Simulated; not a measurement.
# YPd2Pb, PBE: a self-consistent calculation at fixed positions

Program: an electronic-structure code (development build), plane waves with its own PAW datasets. The cell is a crystal's, with a point defect. It was generated, and needn't be a real material.

## Input

Lengths are in Å, energies in eV and positions fractional. Keys for the starting density, mixing and convergence are left out.

```yaml
crystal:
  lattice:
    - [-0.023439, 3.384223, 3.482486]
    - [3.391038, 0.053183, 3.405865]
    - [3.411868, 3.328431, 0.032353]
  atoms:
    - { symbol: "Y", position: [0.013306, 0.011187, 0.975175] }
    - { symbol: Pd, position: [0.244004, 0.248066, 0.250131] }
    - { symbol: Pd, position: [0.759993, 0.748556, 0.749303] }
    - { symbol: Pb, position: [0.476552, 0.481727, 0.496882] }
kpoints:
  mp_grid: { grid: [5, 5, 5], shift: [0.0, 0.5, 0.5] }
magnetization:
  spin_polarized: false
scf:
  occupations: { method: fermi_dirac }
  lower_state_search: "off"
hamiltonian:
  pseudopotentials: { kind: paw }
  xc: pbe
basis:
  ecutwfc: 420
```

## Result

- Free energy: -29703.3543 eV per cell, -7425.8386 eV per atom (its zero depends on the PAW datasets)
- Energy extrapolated to zero smearing: -29703.3213 eV per cell
- Valence electrons: 61
- k-points at the start of the run: 63
- Spin: not polarised

Electrons near each atom are the smooth valence density's integral over a sphere (radii in Å: Y 1.40, Pd 1.40, Pb 1.40). The spheres may overlap, only waves up to 11 Å⁻¹ are summed, and the values aren't ionic charges.

| Atom | Electrons |
|---|---|
| Y 1 | 8.99 |
| Pd 2 | 17.35 |
| Pd 3 | 17.35 |
| Pb 4 | 12.18 |

Long-wave Fourier components of the smooth valence density, as the integral over the cell of the density times exp(-iG·r), in electrons:

| h k l | d, Å | Re | Im |
|---|---|---|---|
| 1 0 0 | 3.974 | -1.16 | -1.99 |
| 1 1 1 | 3.938 | -3.63 | -2.61 |
| 0 0 1 | 3.886 | -2.78 | 0.87 |
| 0 1 0 | 3.856 | -2.53 | -1.54 |
| 1 1 0 | 3.426 | -11.5 | 1.32 |
| 0 1 1 | 3.413 | -11.2 | 1.34 |
| 1 0 1 | 3.328 | -11.2 | 2.08 |
| 1 0 -1 | 2.434 | 28.7 | -0.48 |
| 2 1 1 | 2.427 | 28.1 | 1.82 |
| 1 2 1 | 2.403 | 27.9 | 2.11 |
| 1 -1 0 | 2.383 | 28.1 | -0.30 |
| 1 1 2 | 2.382 | 27.8 | 2.28 |
| 0 1 -1 | 2.350 | 27.5 | -0.15 |
| 2 1 0 | 2.086 | -2.80 | -2.53 |

This state isn't known to be the ground state.
